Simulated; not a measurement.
# KNb4O6, PBE: a self-consistent calculation at fixed positions

Program: an electronic-structure code (development build), plane waves with its own PAW datasets. The cell matches entry 1544561 of the Crystallography Open Database, at 0.985 times its volume per atom.

## Input

Lengths are in Å, energies in eV and positions fractional. Keys for the starting density, mixing and convergence are left out.

```yaml
crystal:
  lattice:
    - [4.118971, 0.0, 0.0]
    - [0.0, 4.118971, 0.0]
    - [0.0, 0.0, 8.214858]
  atoms:
    - { symbol: K, position: [0.0, 0.0, 0.0] }
    - { symbol: Nb, position: [0.0, 0.5, 0.5] }
    - { symbol: Nb, position: [0.5, 0.0, 0.5] }
    - { symbol: Nb, position: [0.5, 0.5, 0.2418] }
    - { symbol: Nb, position: [0.5, 0.5, 0.7582] }
    - { symbol: O, position: [0.5, 0.5, 0.0] }
    - { symbol: O, position: [0.5, 0.0, 0.247] }
    - { symbol: O, position: [0.0, 0.5, 0.247] }
    - { symbol: O, position: [0.5, 0.0, 0.753] }
    - { symbol: O, position: [0.0, 0.5, 0.753] }
    - { symbol: O, position: [0.0, 0.0, 0.5] }
kpoints:
  mp_grid: { grid: [5, 5, 3], shift: [0.5, 0.5, 0.5] }
magnetization:
  spin_polarized: false
scf:
  occupations: { method: fermi_dirac }
  lower_state_search: "off"
hamiltonian:
  pseudopotentials: { kind: paw }
  xc: pbe
basis:
  ecutwfc: 420
```

## Result

- Free energy: -23161.6129 eV per cell, -2105.6012 eV per atom (its zero depends on the PAW datasets)
- Energy extrapolated to zero smearing: -23161.5646 eV per cell
- Valence electrons: 97
- k-points at the start of the run: 12
- Spin: not polarised

Electrons near each atom are the smooth valence density's integral over a sphere (radii in Å: K 1.40, Nb 1.40, O 0.95). The spheres may overlap, only waves up to 11 Å⁻¹ are summed, and the values aren't ionic charges.

| Atom | Electrons |
|---|---|
| K 1 | 7.90 |
| Nb 2 | 11.89 |
| Nb 3 | 11.89 |
| Nb 4 | 11.80 |
| Nb 5 | 11.80 |
| O 6 | 5.74 |
| O 7 | 5.77 |
| O 8 | 5.77 |
| O 9 | 5.77 |
| O 10 | 5.77 |
| O 11 | 5.86 |

Long-wave Fourier components of the smooth valence density, as its integral over the cell times exp(-iG·r), in electrons:

| h k l | d, Å | Re | Im |
|---|---|---|---|
| 0 0 1 | 8.215 | -13.7 | 0.00 |
| 0 1 0 | 4.119 | -11.6 | 0.00 |
| 1 0 0 | 4.119 | -11.6 | 0.00 |
| 0 0 2 | 4.107 | -3.38 | 0.00 |
| 0 1 1 | 3.682 | -4.50 | 0.00 |
| 0 1 -1 | 3.682 | -4.50 | 0.00 |
| 1 0 1 | 3.682 | -4.50 | 0.00 |
| 1 0 -1 | 3.682 | -4.50 | 0.00 |
| 1 1 0 | 2.913 | -3.78 | 0.00 |
| 1 -1 0 | 2.913 | -3.78 | 0.00 |
| 0 1 2 | 2.909 | 17.4 | 0.00 |
| 0 1 -2 | 2.909 | 17.4 | 0.00 |
| 1 0 2 | 2.909 | 17.4 | 0.00 |
| 1 0 -2 | 2.909 | 17.4 | 0.00 |

This state isn't known to be the ground state.
